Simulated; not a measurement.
# In10Ti4, PBE +U: a self-consistent calculation at fixed positions

Program: an electronic-structure code (development build), plane waves with its own PAW datasets. The cell is a slab in vacuum. It was generated, and needn't be a real material.

## Input

Lengths are in Å, energies in eV and positions fractional. Keys for the starting density, mixing and convergence are left out.

```yaml
crystal:
  lattice:
    - [10.123817, 0.0, 0.0]
    - [0.030389, -10.237882, 0.0]
    - [0.0, 0.0, 12.085308]
  atoms:
    - { symbol: In, position: [0.500965, 0.011231, 0.191861] }
    - { symbol: In, position: [0.995944, 0.496721, 0.190514] }
    - { symbol: Ti, position: [0.681998, 0.191971, 0.066958] }
    - { symbol: Ti, position: [0.176929, 0.331492, 0.070531] }
    - { symbol: Ti, position: [0.322361, 0.815326, 0.058] }
    - { symbol: Ti, position: [0.817646, 0.683632, 0.065722] }
    - { symbol: In, position: [0.218467, 0.062519, 0.18793] }
    - { symbol: In, position: [0.068427, 0.797633, 0.183623] }
    - { symbol: In, position: [0.800194, 0.932775, 0.196868] }
    - { symbol: In, position: [0.948095, 0.205536, 0.183937] }
    - { symbol: In, position: [0.290439, 0.566218, 0.188297] }
    - { symbol: In, position: [0.431861, 0.295107, 0.188507] }
    - { symbol: In, position: [0.704984, 0.434472, 0.190202] }
    - { symbol: In, position: [0.568243, 0.707588, 0.18978] }
kpoints:
  mp_grid: { grid: [2, 2, 1], shift: [0.0, 0.0, 0.0] }
magnetization:
  spin_polarized: false
scf:
  occupations: { method: fermi_dirac }
  lower_state_search: "off"
hamiltonian:
  pseudopotentials: { kind: paw }
  xc: pbe
  hubbard:
    projectors: all-electron-ortho-atomic
    sites: [{ species: Ti, l: d, u_eff: 2.55 }]
basis:
  ecutwfc: 420
```

## Result

- Free energy: -65954.6204 eV per cell, -4711.0443 eV per atom (its zero depends on the PAW datasets)
- Energy extrapolated to zero smearing: -65954.3756 eV per cell
- Valence electrons: 178
- k-points at the start of the run: 4
- Spin: not polarised

Electrons near each atom are the smooth valence density's integral over a sphere (radii in Å: In 1.40, Ti 1.40). The spheres may overlap, only waves up to 11 Å⁻¹ are summed, and the values aren't ionic charges.

| Atom | Electrons |
|---|---|
| In 1 | 11.43 |
| In 2 | 11.46 |
| Ti 3 | 10.45 |
| Ti 4 | 10.49 |
| Ti 5 | 10.44 |
| Ti 6 | 10.45 |
| In 7 | 11.40 |
| In 8 | 11.39 |
| In 9 | 11.37 |
| In 10 | 11.40 |
| In 11 | 11.39 |
| In 12 | 11.41 |
| In 13 | 11.40 |
| In 14 | 11.38 |

Eigenvalues of the Hubbard occupation matrices (for one spin):

- Ti 3 3d: 0.07 0.08 0.10 0.29 0.75
- Ti 4 3d: 0.10 0.10 0.12 0.23 0.74
- Ti 5 3d: 0.07 0.09 0.09 0.31 0.73
- Ti 6 3d: 0.08 0.10 0.11 0.25 0.75

Long-wave Fourier components of the smooth valence density, as its integral over the cell times exp(-iG·r), in electrons:

| h k l | d, Å | Re | Im |
|---|---|---|---|
| 0 0 1 | 12.085 | 88.6 | -134 |
| 0 1 0 | 10.238 | -1.22 | -0.46 |
| 1 0 0 | 10.124 | 0.20 | -0.95 |
| 0 1 1 | 7.812 | -2.67 | 0.59 |
| 0 1 -1 | 7.812 | -0.17 | -0.45 |
| 1 0 1 | 7.761 | 0.11 | -1.28 |
| 1 0 -1 | 7.761 | 1.04 | -0.88 |
| 1 1 0 | 7.209 | -8.12 | -0.07 |
| 1 -1 0 | 7.188 | -7.50 | -1.07 |
| 1 1 1 | 6.191 | -5.09 | 4.13 |
| 1 1 -1 | 6.191 | -6.01 | -5.24 |
| 1 -1 1 | 6.178 | -8.19 | 1.57 |
| 1 -1 -1 | 6.178 | -6.37 | -2.63 |
| 0 0 2 | 6.043 | -52.2 | -108 |

This state isn't known to be the ground state.
